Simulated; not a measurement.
# Sr4Zn8, r2SCAN: a self-consistent calculation at fixed positions

Program: an electronic-structure code (development build), plane waves with its own PAW datasets. The cell is strained, with displaced atoms. It was generated, and needn't be a real material.

## Input

Lengths are in Å, energies in eV and positions fractional. Keys for the starting density, mixing and convergence are left out.

```yaml
crystal:
  lattice:
    - [-2.370614, 3.812206, 3.818904]
    - [6.978178, 3.761718, 3.787544]
    - [2.329439, 3.793206, -3.825128]
  atoms:
    - { symbol: Sr, position: [0.28044, 0.022199, 0.198981] }
    - { symbol: Sr, position: [0.76754, 0.529256, 0.183188] }
    - { symbol: Sr, position: [0.213809, 0.473487, 0.797943] }
    - { symbol: Sr, position: [0.716326, 0.966064, 0.784126] }
    - { symbol: Zn, position: [0.11923, 0.158593, 0.598807] }
    - { symbol: Zn, position: [0.611371, 0.670821, 0.601035] }
    - { symbol: Zn, position: [0.734812, 0.164559, 0.234202] }
    - { symbol: Zn, position: [0.233905, 0.678435, 0.220853] }
    - { symbol: Zn, position: [0.380811, 0.32945, 0.402434] }
    - { symbol: Zn, position: [0.911618, 0.828193, 0.411146] }
    - { symbol: Zn, position: [0.757133, 0.351342, 0.748832] }
    - { symbol: Zn, position: [0.251249, 0.835275, 0.779924] }
kpoints:
  mp_grid: { grid: [3, 3, 4], shift: [0.0, 0.0, 0.0] }
magnetization:
  spin_polarized: false
scf:
  occupations: { method: cold, width: 0.014 }
  lower_state_search: "off"
hamiltonian:
  pseudopotentials: { kind: paw }
  xc: r2scan
basis:
  ecutwfc: 500
```

## Result

- Free energy: -40828.5269 eV per cell, -3402.3772 eV per atom (its zero depends on the PAW datasets)
- Energy extrapolated to zero smearing: -40828.5269 eV per cell
- Valence electrons: 136
- k-points at the start of the run: 19
- Spin: not polarised

Electrons near each atom are the smooth valence density's integral over a sphere (radii in Å: Sr 1.40, Zn 1.40). The spheres may overlap, only waves up to 11 Å⁻¹ are summed, and the values aren't ionic charges.

| Atom | Electrons |
|---|---|
| Sr 1 | 8.08 |
| Sr 2 | 8.06 |
| Sr 3 | 8.06 |
| Sr 4 | 8.08 |
| Zn 5 | 11.28 |
| Zn 6 | 11.28 |
| Zn 7 | 11.20 |
| Zn 8 | 11.28 |
| Zn 9 | 11.24 |
| Zn 10 | 11.29 |
| Zn 11 | 11.21 |
| Zn 12 | 11.32 |

Long-wave Fourier components of the smooth valence density, as its integral over the cell times exp(-iG·r), in electrons:

| h k l | d, Å | Re | Im |
|---|---|---|---|
| 0 1 0 | 7.947 | 0.58 | 2.38 |
| 1 0 0 | 5.533 | 0.87 | -1.94 |
| 0 1 1 | 5.487 | -2.23 | 0.80 |
| 0 0 1 | 5.390 | -20.9 | 1.32 |
| 1 1 0 | 5.381 | 17.2 | -0.84 |
| 1 0 -1 | 4.480 | 0.47 | -1.61 |
| 1 -1 0 | 4.002 | 1.45 | -4.85 |
| 1 -1 -1 | 3.997 | -20.3 | -1.36 |
| 0 2 0 | 3.974 | -15.2 | 1.57 |
| 0 2 1 | 3.963 | -1.58 | 2.96 |
| 0 1 -1 | 3.855 | -0.12 | 3.26 |
| 1 2 0 | 3.833 | 0.48 | 3.95 |
| 1 1 -1 | 3.814 | -15.2 | 0.62 |
| 1 1 1 | 3.803 | 28.5 | -2.99 |

This state isn't known to be the ground state.
